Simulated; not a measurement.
# SSn2, r2SCAN: a self-consistent calculation at fixed positions

Program: an electronic-structure code (development build), plane waves with its own PAW datasets. The cell is a known structure type with other elements put in, at an estimated volume. It was generated, and needn't be a real material.

## Input

Lengths are in Å, energies in eV and positions fractional. Keys for the starting density, mixing and convergence are left out.

```yaml
crystal:
  lattice:
    - [2.155823, 3.733994, 0.0]
    - [-2.155823, 3.733994, 0.0]
    - [0.0, 0.0, 5.140238]
  atoms:
    - { symbol: S, position: [0.0, 0.0, 0.5] }
    - { symbol: Sn, position: [0.6667, 0.6666, 0.89694] }
    - { symbol: Sn, position: [0.3333, 0.3334, 0.10306] }
kpoints:
  mp_grid: { grid: [5, 5, 4], shift: [0.0, 0.0, 0.5] }
magnetization:
  spin_polarized: false
scf:
  occupations: { method: fermi_dirac }
  lower_state_search: "off"
hamiltonian:
  pseudopotentials: { kind: paw }
  xc: r2scan
basis:
  ecutwfc: 500
```

## Result

- Free energy: -12981.9773 eV per cell, -4327.3258 eV per atom (its zero depends on the PAW datasets)
- Energy extrapolated to zero smearing: -12981.9405 eV per cell
- Valence electrons: 34
- k-points at the start of the run: 30
- Spin: not polarised

Electrons near each atom are the smooth valence density's integral over a sphere (radii in Å: S 1.32, Sn 1.40). The spheres may overlap, only waves up to 11 Å⁻¹ are summed, and the values aren't ionic charges.

| Atom | Electrons |
|---|---|
| S 1 | 5.02 |
| Sn 2 | 12.26 |
| Sn 3 | 12.26 |

Long-wave Fourier components of the smooth valence density, as its integral over the cell times exp(-iG·r), in electrons:

| h k l | d, Å | Re | Im |
|---|---|---|---|
| 0 0 1 | 5.140 | 13.4 | 0.00 |
| 0 1 0 | 3.734 | -5.98 | 0.00 |
| 1 0 0 | 3.734 | -5.97 | 0.00 |
| 1 1 0 | 3.734 | -5.97 | 0.00 |
| 0 1 1 | 3.021 | -17.7 | 0.00 |
| 0 1 -1 | 3.021 | -0.69 | 0.00 |
| 1 0 1 | 3.021 | -17.6 | 0.00 |
| 1 0 -1 | 3.021 | -0.68 | 0.00 |
| 1 1 1 | 3.021 | -0.68 | 0.00 |
| 1 1 -1 | 3.021 | -17.6 | 0.00 |
| 0 0 2 | 2.570 | 5.95 | 0.00 |
| 1 2 0 | 2.156 | 12.4 | 0.00 |
| 1 -1 0 | 2.156 | 12.4 | 0.00 |
| 2 1 0 | 2.156 | 12.4 | 0.00 |

This state isn't known to be the ground state.
